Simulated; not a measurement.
# In2Ho2, r2SCAN: a self-consistent calculation at fixed positions

Program: an electronic-structure code (development build), plane waves with its own PAW datasets. The cell is a known structure type with other elements put in, at an estimated volume. It was generated, and needn't be a real material.

## Input

Lengths are in Å, energies in eV and positions fractional. Keys for the starting density, mixing and convergence are left out.

```yaml
crystal:
  lattice:
    - [4.341666, 0.0, 0.0]
    - [2.170833, -6.03063284, 0.0]
    - [0.0, 0.0, -4.60450237]
  atoms:
    - { symbol: In, position: [0.386, 0.228, 0.75] }
    - { symbol: In, position: [0.614, 0.772, 0.25] }
    - { symbol: Ho, position: [0.16, 0.68, 0.75] }
    - { symbol: Ho, position: [0.84, 0.32, 0.25] }
kpoints:
  mp_grid: { grid: [5, 3, 4], shift: [0.5, 0.5, 0.0] }
magnetization:
  spin_polarized: false
scf:
  occupations: { method: fermi_dirac }
  lower_state_search: standard
hamiltonian:
  pseudopotentials: { kind: paw }
  xc: r2scan
basis:
  ecutwfc: 500
```

## Result

- Free energy: -33880.3070 eV per cell, -8470.0768 eV per atom (its zero depends on the PAW datasets)
- Energy extrapolated to zero smearing: -33879.9102 eV per cell
- Valence electrons: 68
- k-points at the start of the run: 24
- Spin: not polarised

Electrons near each atom are the smooth valence density's integral over a sphere (radii in Å: In 1.40, Ho 1.40). The spheres may overlap, only waves up to 11 Å⁻¹ are summed, and the values aren't ionic charges.

| Atom | Electrons |
|---|---|
| In 1 | 11.58 |
| In 2 | 11.58 |
| Ho 3 | 18.89 |
| Ho 4 | 18.89 |

Long-wave Fourier components of the smooth valence density, as the integral over the cell of the density times exp(-iG·r), in electrons:

| h k l | d, Å | Re | Im |
|---|---|---|---|
| 0 1 0 | 6.031 | -12.6 | 0.00 |
| 1 0 0 | 4.085 | 2.86 | 0.00 |
| 1 1 0 | 4.085 | 2.86 | 0.00 |
| 0 1 1 | 3.660 | -9.97 | 0.00 |
| 0 1 -1 | 3.660 | 9.97 | 0.00 |
| 1 0 1 | 3.056 | 33.2 | 0.00 |
| 1 0 -1 | 3.056 | -33.2 | 0.00 |
| 1 1 1 | 3.056 | -33.2 | 0.00 |
| 1 1 -1 | 3.056 | 33.2 | 0.00 |
| 0 2 0 | 3.015 | -32.0 | 0.00 |
| 1 2 0 | 2.950 | -18.4 | 0.00 |
| 1 -1 0 | 2.950 | -18.4 | 0.00 |
| 0 2 1 | 2.523 | 21.7 | 0.00 |
| 0 2 -1 | 2.523 | -21.7 | 0.00 |

This state isn't known to be the ground state. Spin polarisation was switched off, and a magnetic state may lie much lower.
